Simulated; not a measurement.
# GeCdLi2, r2SCAN: a self-consistent calculation at fixed positions

Program: an electronic-structure code (development build), plane waves with its own PAW datasets. The cell is a known structure type with other elements put in, at an estimated volume, with no exact symmetry. It was generated, and needn't be a real material.

## Input

Lengths are in Å, energies in eV and positions fractional. Keys for the starting density, mixing and convergence are left out.

```yaml
crystal:
  lattice:
    - [-0.13099959, 3.24644042, 3.39220819]
    - [3.24500823, -0.03110141, 3.29230899]
    - [3.23883521, 3.14036922, -0.0249284]
  atoms:
    - { symbol: Ge, position: [0.510149, 0.47857, 0.490761] }
    - { symbol: Cd, position: [0.009616, 0.009808, 0.99585] }
    - { symbol: Li, position: [0.238422, 0.250859, 0.264193] }
    - { symbol: Li, position: [0.759489, 0.718058, 0.756702] }
kpoints:
  mp_grid: { grid: [5, 5, 5], shift: [0.5, 0.5, 0.0] }
magnetization:
  spin_polarized: false
scf:
  occupations: { method: fermi_dirac }
  lower_state_search: "off"
hamiltonian:
  pseudopotentials: { kind: paw }
  xc: r2scan
basis:
  ecutwfc: 500
```

## Result

- Free energy: -12982.2656 eV per cell, -3245.5664 eV per atom (its zero depends on the PAW datasets)
- Energy extrapolated to zero smearing: -12982.2453 eV per cell
- Valence electrons: 40
- k-points at the start of the run: 63
- Spin: not polarised

Electrons near each atom are the smooth valence density's integral over a sphere (radii in Å: Ge 1.40, Cd 1.40, Li 1.40). The spheres may overlap, only waves up to 11 Å⁻¹ are summed, and the values aren't ionic charges.

| Atom | Electrons |
|---|---|
| Ge 1 | 12.74 |
| Cd 2 | 18.70 |
| Li 3 | 2.72 |
| Li 4 | 2.71 |

Long-wave Fourier components of the smooth valence density, as its integral over the cell times exp(-iG·r), in electrons:

| h k l | d, Å | Re | Im |
|---|---|---|---|
| 1 0 0 | 3.927 | 4.80 | -0.23 |
| 0 1 0 | 3.775 | 4.06 | -2.46 |
| 0 0 1 | 3.759 | 4.34 | -0.22 |
| 1 1 1 | 3.725 | 4.69 | -2.85 |
| 1 1 0 | 3.352 | 20.6 | -1.45 |
| 0 1 1 | 3.304 | 20.5 | 1.32 |
| 1 0 1 | 3.206 | 20.3 | -0.31 |
| 1 0 -1 | 2.397 | 22.6 | -1.74 |
| 1 -1 0 | 2.350 | 22.2 | -1.88 |
| 2 1 1 | 2.343 | 22.2 | -1.04 |
| 1 2 1 | 2.311 | 21.6 | 0.82 |
| 0 1 -1 | 2.292 | 21.8 | 0.18 |
| 1 1 2 | 2.255 | 21.5 | 0.65 |
| 2 1 0 | 2.052 | 1.93 | -1.79 |

This state isn't known to be the ground state.
